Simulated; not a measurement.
# Cu4Bi4S8, a composed functional: a self-consistent calculation at fixed positions

Program: an electronic-structure code (development build), plane waves with its own PAW datasets. The cell is a slab in vacuum. It was generated, and needn't be a real material.

## Input

Lengths are in Å, energies in eV and positions fractional. Keys for the starting density, mixing and convergence are left out.

```yaml
crystal:
  lattice:
    - [5.966613, 0.0, 0.0]
    - [0.189769, -14.383191, 0.0]
    - [0.0, 0.0, 14.825697]
  atoms:
    - { symbol: Cu, position: [0.748021, 0.173877, 0.194995], spin: 1.0 }
    - { symbol: Cu, position: [0.771317, 0.699495, 0.065204], spin: 1.0 }
    - { symbol: Cu, position: [0.260217, 0.314662, 0.206769], spin: 1.0 }
    - { symbol: Cu, position: [0.262916, 0.854789, 0.078863], spin: 1.0 }
    - { symbol: Bi, position: [0.221484, 0.066814, 0.053724] }
    - { symbol: Bi, position: [0.254484, 0.568965, 0.189058] }
    - { symbol: Bi, position: [0.719461, 0.421404, 0.054662] }
    - { symbol: Bi, position: [0.744742, 0.941576, 0.205765] }
    - { symbol: S, position: [0.64852, 0.111012, 0.070295] }
    - { symbol: S, position: [0.869695, 0.605261, 0.191154] }
    - { symbol: S, position: [0.135588, 0.397458, 0.079546] }
    - { symbol: S, position: [0.273564, 0.895994, 0.204559] }
    - { symbol: S, position: [0.121522, 0.19172, 0.193195] }
    - { symbol: S, position: [0.373107, 0.660725, 0.058723] }
    - { symbol: S, position: [0.609626, 0.323418, 0.195264] }
    - { symbol: S, position: [0.852081, 0.826356, 0.066989] }
kpoints:
  mp_grid: { grid: [3, 2, 1], shift: [0.5, 0.5, 0.0] }
magnetization:
  spin_polarized: true
scf:
  occupations: { method: fermi_dirac }
hamiltonian:
  pseudopotentials: { kind: paw }
  xc: { exchange: { b88: 0.66, rpbe: 0.34 }, correlation: vwn5 }
basis:
  ecutwfc: 420
```

## Result

- Free energy: -84160.4446 eV per cell, -5260.0278 eV per atom (its zero depends on the PAW datasets)
- Energy extrapolated to zero smearing: -84160.2880 eV per cell
- Valence electrons: 184
- k-points at the start of the run: 3
- Spin: collinear, with every site's spin moment under 0.01 μB

Electrons near each atom are the smooth valence density's integral over a sphere (radii in Å: Cu 1.40, Bi 1.40, S 1.32). The spheres may overlap, only waves up to 11 Å⁻¹ are summed, and the values aren't ionic charges.

| Atom | Electrons |
|---|---|
| Cu 1 | 18.71 |
| Cu 2 | 18.90 |
| Cu 3 | 19.07 |
| Cu 4 | 18.66 |
| Bi 5 | 12.64 |
| Bi 6 | 12.85 |
| Bi 7 | 12.70 |
| Bi 8 | 12.59 |
| S 9 | 5.31 |
| S 10 | 5.39 |
| S 11 | 5.30 |
| S 12 | 5.46 |
| S 13 | 5.57 |
| S 14 | 5.30 |
| S 15 | 5.46 |
| S 16 | 5.66 |

Long-wave Fourier components of the smooth valence density, as its integral over the cell times exp(-iG·r), in electrons:

| h k l | d, Å | Re | Im |
|---|---|---|---|
| 0 0 1 | 14.826 | 111 | -121 |
| 0 1 0 | 14.383 | 6.52 | -3.34 |
| 0 1 1 | 10.323 | -10.4 | 8.06 |
| 0 1 -1 | 10.323 | 18.2 | 16.5 |
| 0 0 2 | 7.413 | -10.2 | -111 |
| 0 2 0 | 7.192 | -15.2 | 5.07 |
| 0 1 2 | 6.589 | 3.89 | 29.8 |
| 0 1 -2 | 6.589 | -3.27 | 37.4 |
| 0 2 1 | 6.471 | -4.54 | 15.2 |
| 0 2 -1 | 6.471 | -11.2 | -9.56 |
| 1 0 0 | 5.966 | 0.94 | -1.01 |
| 1 1 0 | 5.537 | -0.74 | 3.69 |
| 1 0 1 | 5.535 | -1.78 | 0.28 |
| 1 0 -1 | 5.535 | 3.32 | 1.62 |

This state isn't known to be the ground state.
